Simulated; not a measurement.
# HPr2Si2, a composed functional: a self-consistent calculation at fixed positions

Program: an electronic-structure code (development build), plane waves with its own PAW datasets. The cell is disordered. It was generated, and needn't be a real material.

## Input

Lengths are in Å, energies in eV and positions fractional. Keys for the starting density, mixing and convergence are left out.

```yaml
crystal:
  lattice:
    - [3.582576, -0.551707, -0.755775]
    - [1.114259, 5.47528, -0.152194]
    - [-0.284891, 0.855535, 5.323913]
  atoms:
    - { symbol: H, position: [0.625355, 0.824406, 0.703525] }
    - { symbol: Pr, position: [0.678923, 0.358621, 0.79369] }
    - { symbol: Pr, position: [0.264457, 0.695591, 0.202953] }
    - { symbol: Si, position: [0.176736, 0.978693, 0.710029] }
    - { symbol: Si, position: [0.76807, 0.111527, 0.305379] }
kpoints:
  mp_grid: { grid: [5, 3, 4], shift: [0.0, 0.0, 0.0] }
magnetization:
  spin_polarized: false
scf:
  occupations: { method: fermi_dirac, width: 0.0101 }
  lower_state_search: "off"
hamiltonian:
  pseudopotentials: { kind: paw }
  xc:
    exchange: { pbe: { weight: 1.0, kappa: 0.661, mu: 0.2644 } }
    correlation: { pbe: { weight: 1.0, beta: 0.0834 } }
basis:
  ecutwfc: 420
```

## Result

- Free energy: -15230.0700 eV per cell, -3046.0140 eV per atom (its zero depends on the PAW datasets)
- Energy extrapolated to zero smearing: -15230.0639 eV per cell
- Valence electrons: 35
- k-points at the start of the run: 31
- Spin: not polarised

Electrons near each atom are the smooth valence density's integral over a sphere (radii in Å: H 0.66, Pr 1.40, Si 1.40). The spheres may overlap, only waves up to 11 Å⁻¹ are summed, and the values aren't ionic charges.

| Atom | Electrons |
|---|---|
| H 1 | 0.58 |
| Pr 2 | 10.52 |
| Pr 3 | 10.46 |
| Si 4 | 3.42 |
| Si 5 | 3.27 |

Long-wave Fourier components of the smooth valence density, as its integral over the cell times exp(-iG·r), in electrons:

| h k l | d, Å | Re | Im |
|---|---|---|---|
| 0 1 0 | 5.529 | -4.10 | 0.92 |
| 0 0 1 | 5.141 | 3.56 | 0.94 |
| 0 1 1 | 4.054 | 7.57 | -0.77 |
| 1 0 0 | 3.545 | -3.11 | 0.06 |
| 0 1 -1 | 3.530 | -12.2 | 1.82 |
| 1 0 -1 | 3.406 | 8.66 | 1.50 |
| 1 1 0 | 3.113 | 12.3 | -0.32 |
| 1 -1 -1 | 2.907 | -9.83 | -4.34 |
| 1 1 -1 | 2.892 | -1.27 | 0.76 |
| 1 -1 0 | 2.870 | -6.99 | -2.12 |
| 0 2 0 | 2.764 | -4.37 | 1.59 |
| 1 0 1 | 2.594 | -7.86 | -2.05 |
| 0 2 1 | 2.588 | -9.15 | 2.90 |
| 0 0 2 | 2.570 | -8.77 | -0.41 |

This state isn't known to be the ground state.
